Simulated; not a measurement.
# Pd4Sb4Se4, r2SCAN: a self-consistent calculation at fixed positions

Program: an electronic-structure code (development build), plane waves with its own PAW datasets. The cell is strained, with displaced atoms. It was generated, and needn't be a real material.

## Input

Lengths are in Å, energies in eV and positions fractional. Keys for the starting density, mixing and convergence are left out.

```yaml
crystal:
  lattice:
    - [6.256745, 0.003964, 0.002879]
    - [0.003964, 6.260626, -0.002915]
    - [0.002879, -0.002915, 6.258316]
  atoms:
    - { symbol: Pd, position: [0.26262, 0.743168, 0.229232] }
    - { symbol: Pd, position: [0.256927, 0.241817, 0.718022] }
    - { symbol: Pd, position: [0.720847, 0.743488, 0.757699] }
    - { symbol: Pd, position: [0.753461, 0.252091, 0.243314] }
    - { symbol: Sb, position: [0.150542, 0.095904, 0.135253] }
    - { symbol: Sb, position: [0.381909, 0.891084, 0.647714] }
    - { symbol: Sb, position: [0.650177, 0.343718, 0.888395] }
    - { symbol: Sb, position: [0.868209, 0.595774, 0.383414] }
    - { symbol: Se, position: [0.649305, 0.838792, 0.12299] }
    - { symbol: Se, position: [0.879981, 0.130872, 0.645806] }
    - { symbol: Se, position: [0.12562, 0.673786, 0.874848] }
    - { symbol: Se, position: [0.351122, 0.348075, 0.351579] }
kpoints:
  mp_grid: { grid: [3, 3, 3], shift: [0.5, 0.5, 0.5] }
magnetization:
  spin_polarized: false
scf:
  occupations: { method: fermi_dirac }
  lower_state_search: "off"
hamiltonian:
  pseudopotentials: { kind: paw }
  xc: r2scan
basis:
  ecutwfc: 500
```

## Result

- Free energy: -75854.5428 eV per cell, -6321.2119 eV per atom (its zero depends on the PAW datasets)
- Energy extrapolated to zero smearing: -75854.4518 eV per cell
- Valence electrons: 196
- k-points at the start of the run: 14
- Spin: not polarised

Electrons near each atom are the smooth valence density's integral over a sphere (radii in Å: Pd 1.40, Sb 1.40, Se 1.40). The spheres may overlap, only waves up to 11 Å⁻¹ are summed, and the values aren't ionic charges.

| Atom | Electrons |
|---|---|
| Pd 1 | 17.57 |
| Pd 2 | 17.55 |
| Pd 3 | 17.61 |
| Pd 4 | 17.59 |
| Sb 5 | 13.27 |
| Sb 6 | 13.33 |
| Sb 7 | 13.26 |
| Sb 8 | 13.17 |
| Se 9 | 15.18 |
| Se 10 | 15.18 |
| Se 11 | 15.17 |
| Se 12 | 15.25 |

Long-wave Fourier components of the smooth valence density, as the integral over the cell of the density times exp(-iG·r), in electrons:

| h k l | d, Å | Re | Im |
|---|---|---|---|
| 0 1 0 | 6.261 | 4.54 | 0.13 |
| 0 0 1 | 6.258 | 4.53 | 0.14 |
| 1 0 0 | 6.257 | -1.79 | 0.20 |
| 1 1 0 | 4.428 | -0.81 | -6.01 |
| 0 1 -1 | 4.428 | 4.59 | 5.58 |
| 1 0 1 | 4.427 | -4.31 | 5.69 |
| 0 1 1 | 4.424 | 0.48 | 20.0 |
| 1 -1 0 | 4.423 | -0.86 | -2.62 |
| 1 0 -1 | 4.423 | 0.92 | 1.23 |
| 1 1 -1 | 3.615 | 7.50 | 19.0 |
| 1 1 1 | 3.615 | 11.1 | -14.5 |
| 1 -1 1 | 3.614 | -6.61 | 11.8 |
| 1 -1 -1 | 3.610 | -4.61 | -17.5 |
| 0 2 0 | 3.130 | -59.0 | -2.26 |

This state isn't known to be the ground state.
